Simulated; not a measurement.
# Sb2Na2Ti2O, PBE +U with spin-orbit coupling: a self-consistent calculation at fixed positions

Program: an electronic-structure code (development build), plane waves with its own PAW datasets. The cell is a crystal's, with a point defect. It was generated, and needn't be a real material.

## Input

Lengths are in Å, energies in eV and positions fractional. Keys for the starting density, mixing and convergence are left out.

```yaml
crystal:
  lattice:
    - [0.033599, 4.32277, 0.006373]
    - [4.253652, 0.033599, -0.013103]
    - [2.169749, 2.165479, -8.204132]
  atoms:
    - { symbol: Sb, position: [0.136039, 0.145065, 0.741817] }
    - { symbol: Na, position: [0.864278, 0.920174, 0.236553] }
    - { symbol: Sb, position: [0.295476, 0.336314, 0.366154] }
    - { symbol: Na, position: [0.696609, 0.701082, 0.628261] }
    - { symbol: Ti, position: [0.505525, 0.065188, 0.006105], spin: 1, spin_axis: [0.00777, 0.99997, 0.00147] }
    - { symbol: Ti, position: [0.977181, 0.507703, 0.996952], spin: 1, spin_axis: [0.00777, 0.99997, 0.00147] }
    - { symbol: O, position: [0.495503, 0.496762, 0.995472] }
kpoints:
  mp_grid: { grid: [4, 5, 3], shift: [0.0, 0.0, 0.0] }
magnetization:
  noncollinear: true
  spin_orbit: true
scf:
  occupations: { method: fermi_dirac }
hamiltonian:
  pseudopotentials: { kind: paw_fr }
  xc: pbe
  hubbard:
    projectors: all-electron-ortho-atomic
    sites: [{ species: Ti, l: d, u_eff: 1.63 }]
basis:
  ecutwfc: 420
```

## Result

- Free energy: -21512.0773 eV per cell, -3073.1539 eV per atom (its zero depends on the PAW datasets)
- Energy extrapolated to zero smearing: -21512.0167 eV per cell
- Valence electrons: 78
- k-points at the start of the run: 60
- Spin: spinor wavefunctions
- Total spin moment of the cell: about (0.0, 2.6, -0.2) μB

Electrons near each atom are the smooth valence density's integral over a sphere (radii in Å: Sb 1.40, Na 1.40, Ti 1.40, O 0.95). The spheres may overlap, only waves up to 11 Å⁻¹ are summed, and the values aren't ionic charges. The spin moments are the program's own, under a smooth weight round each atom that overlaps its neighbours', so an atom can show some of a neighbour's spin and they needn't add up to the total.

| Atom | Electrons | Spin moment (x, y, z), μB |
|---|---|---|
| Sb 1 | 13.16 | 0.00, -0.04, 0.00 |
| Na 2 | 8.51 | 0.00, 0.04, 0.00 |
| Sb 3 | 13.00 | 0.00, -0.02, 0.00 |
| Na 4 | 8.25 | 0.00, 0.00, 0.00 |
| Ti 5 | 11.17 | 0.00, 0.90, -0.02 |
| Ti 6 | 10.84 | 0.01, 1.11, -0.14 |
| O 7 | 5.73 | 0.00, 0.12, -0.01 |

Eigenvalues of the Hubbard occupation matrices (spin and orbital together):

- Ti 5 3d: 0.10 0.12 0.14 0.18 0.19 0.25 0.29 0.33 0.49 0.70
- Ti 6 3d: 0.07 0.09 0.12 0.14 0.18 0.19 0.25 0.33 0.67 0.76

Long-wave Fourier components of the smooth valence density, as its integral over the cell times exp(-iG·r), in electrons:

| h k l | d, Å | Re | Im |
|---|---|---|---|
| 0 0 1 | 8.201 | 12.8 | 1.11 |
| 1 0 0 | 4.183 | 1.54 | -4.99 |
| 1 0 1 | 4.176 | -0.32 | 8.02 |
| 0 1 1 | 4.123 | -0.21 | 1.15 |
| 0 1 0 | 4.111 | -0.42 | -10.9 |
| 0 0 2 | 4.100 | 2.92 | 1.25 |
| 1 0 -1 | 3.396 | -2.09 | 1.30 |
| 1 0 2 | 3.386 | 0.81 | 2.98 |
| 0 1 2 | 3.367 | -2.21 | -3.64 |
| 0 1 -1 | 3.347 | -0.17 | -2.78 |
| 1 1 1 | 3.056 | 21.8 | -0.20 |
| 1 -1 0 | 3.008 | 20.9 | 1.17 |
| 1 1 2 | 2.865 | -17.3 | 3.95 |
| 1 1 0 | 2.861 | -20.0 | 2.94 |

This state isn't known to be the ground state.
